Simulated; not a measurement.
# F5AsMn, PBE: a self-consistent calculation at fixed positions

Program: an electronic-structure code (development build), plane waves with its own PAW datasets. The cell is a known structure type with other elements put in, at an estimated volume. It was generated, and needn't be a real material.

## Input

Lengths are in Å, energies in eV and positions fractional. Keys for the starting density, mixing and convergence are left out.

```yaml
crystal:
  lattice:
    - [3.614204, 0.0, 0.0]
    - [0.0, 3.614204, 0.0]
    - [0.0, 0.0, 6.520702]
  atoms:
    - { symbol: F, position: [0.0, 0.5, 0.27938] }
    - { symbol: F, position: [0.5, 0.0, 0.27938] }
    - { symbol: F, position: [0.0, 0.5, 0.72062] }
    - { symbol: F, position: [0.5, 0.0, 0.72062] }
    - { symbol: F, position: [0.0, 0.0, 0.0] }
    - { symbol: As, position: [0.0, 0.0, 0.5] }
    - { symbol: Mn, position: [0.5, 0.5, 0.0] }
kpoints:
  mp_grid: { grid: [5, 5, 3], shift: [0.5, 0.5, 0.5] }
magnetization:
  spin_polarized: false
scf:
  occupations: { method: gaussian, width: 0.0595 }
  lower_state_search: "off"
hamiltonian:
  pseudopotentials: { kind: paw }
  xc: pbe
basis:
  ecutwfc: 420
```

## Result

- Free energy: -12790.0883 eV per cell, -1827.1555 eV per atom (its zero depends on the PAW datasets)
- Energy extrapolated to zero smearing: -12790.0585 eV per cell
- Valence electrons: 65
- k-points at the start of the run: 12
- Spin: not polarised

Electrons near each atom are the smooth valence density's integral over a sphere (radii in Å: F 0.96, As 1.40, Mn 1.40). The spheres may overlap, only waves up to 11 Å⁻¹ are summed, and the values aren't ionic charges.

| Atom | Electrons |
|---|---|
| F 1 | 6.62 |
| F 2 | 6.62 |
| F 3 | 6.62 |
| F 4 | 6.62 |
| F 5 | 6.60 |
| As 6 | 13.27 |
| Mn 7 | 13.44 |

Long-wave Fourier components of the smooth valence density, as its integral over the cell times exp(-iG·r), in electrons:

| h k l | d, Å | Re | Im |
|---|---|---|---|
| 0 0 1 | 6.521 | 2.06 | 0.00 |
| 0 1 0 | 3.614 | 5.55 | 0.00 |
| 1 0 0 | 3.614 | 5.55 | 0.00 |
| 0 0 2 | 3.260 | 5.45 | 0.00 |
| 0 1 1 | 3.161 | -15.0 | 0.00 |
| 0 1 -1 | 3.161 | -15.0 | 0.00 |
| 1 0 1 | 3.161 | -15.0 | 0.00 |
| 1 0 -1 | 3.161 | -15.0 | 0.00 |
| 1 1 0 | 2.556 | 3.27 | 0.00 |
| 1 -1 0 | 2.556 | 3.27 | 0.00 |
| 0 1 2 | 2.421 | 4.31 | 0.00 |
| 0 1 -2 | 2.421 | 4.31 | 0.00 |
| 1 0 2 | 2.421 | 4.31 | 0.00 |
| 1 0 -2 | 2.421 | 4.31 | 0.00 |

This state isn't known to be the ground state.
